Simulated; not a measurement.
# Li6Sm2Al4, PBE: a self-consistent calculation at fixed positions

Program: an electronic-structure code (development build), plane waves with its own PAW datasets. The cell is a known structure type with other elements put in, at an estimated volume. It was generated, and needn't be a real material.

## Input

Lengths are in Å, energies in eV and positions fractional. Keys for the starting density, mixing and convergence are left out.

```yaml
crystal:
  lattice:
    - [0.0, 7.19746363, 0.0]
    - [-2.07773082, 3.59873182, 6.59385591]
    - [2.07773082, 3.59873182, 6.59385591]
  atoms:
    - { symbol: Li, position: [0.00935, 0.32405, 0.32395] }
    - { symbol: Li, position: [0.50935, 0.82405, 0.82395] }
    - { symbol: Li, position: [0.49065, 0.17595, 0.17605] }
    - { symbol: Li, position: [0.99065, 0.67595, 0.67605] }
    - { symbol: Li, position: [0.25, 0.75, 0.75] }
    - { symbol: Li, position: [0.75, 0.25, 0.25] }
    - { symbol: Sm, position: [0.0, 0.0, 0.0], spin: 5.0 }
    - { symbol: Sm, position: [0.5, 0.5, 0.5], spin: -5.0 }
    - { symbol: Al, position: [0.20939, 0.12401, 0.12391] }
    - { symbol: Al, position: [0.70939, 0.62401, 0.62391] }
    - { symbol: Al, position: [0.29061, 0.37599, 0.37609] }
    - { symbol: Al, position: [0.79061, 0.87599, 0.87609] }
kpoints:
  mp_grid: { grid: [3, 5, 5], shift: [0.5, 0.5, 0.5] }
magnetization:
  spin_polarized: true
scf:
  occupations: { method: fermi_dirac }
hamiltonian:
  pseudopotentials: { kind: paw }
  xc: pbe
basis:
  ecutwfc: 420
```

## Result

- Free energy: -19865.4885 eV per cell, -1655.4574 eV per atom (its zero depends on the PAW datasets)
- Energy extrapolated to zero smearing: -19865.1852 eV per cell
- Valence electrons: 62
- k-points at the start of the run: 38
- Spin: collinear
- Total spin moment of the cell: about 0.0 μB

Electrons near each atom are the smooth valence density's integral over a sphere (radii in Å: Li 1.40, Sm 1.40, Al 1.40). The spheres may overlap, only waves up to 11 Å⁻¹ are summed, and the values aren't ionic charges. The spin moments are the program's own, from other spheres that don't overlap.

| Atom | Electrons | Spin moment, μB |
|---|---|---|
| Li 1 | 3.10 | -0.01 |
| Li 2 | 3.10 | 0.01 |
| Li 3 | 3.10 | 0.01 |
| Li 4 | 3.10 | -0.01 |
| Li 5 | 2.92 | 0.00 |
| Li 6 | 2.92 | 0.00 |
| Sm 7 | 13.89 | 5.52 |
| Sm 8 | 13.89 | -5.52 |
| Al 9 | 2.13 | -0.01 |
| Al 10 | 2.13 | 0.01 |
| Al 11 | 2.13 | 0.01 |
| Al 12 | 2.13 | -0.01 |

Long-wave Fourier components of the smooth valence density, as its integral over the cell times exp(-iG·r), in electrons:

| h k l | d, Å | Re | Im |
|---|---|---|---|
| 0 1 1 | 6.594 | 16.1 | 0.00 |
| 1 0 1 | 3.599 | 18.4 | 0.00 |
| 1 1 0 | 3.599 | 18.4 | 0.00 |
| 2 1 1 | 3.599 | 18.4 | 0.00 |
| 0 2 2 | 3.297 | 17.7 | 0.00 |
| 1 2 1 | 3.159 | 19.9 | 0.00 |
| 1 1 2 | 3.159 | 19.9 | 0.00 |
| 1 0 -1 | 3.159 | 13.3 | 0.00 |
| 1 -1 0 | 3.159 | 13.3 | 0.00 |
| 2 2 2 | 3.159 | 13.3 | 0.00 |
| 2 0 0 | 3.159 | 19.9 | 0.00 |
| 1 3 2 | 2.431 | 12.6 | 0.00 |
| 1 2 3 | 2.431 | 12.6 | 0.00 |
| 1 -2 -1 | 2.431 | 23.7 | 0.00 |

This state isn't known to be the ground state. An open f shell has many self-consistent states, and a run often ends in a higher one.
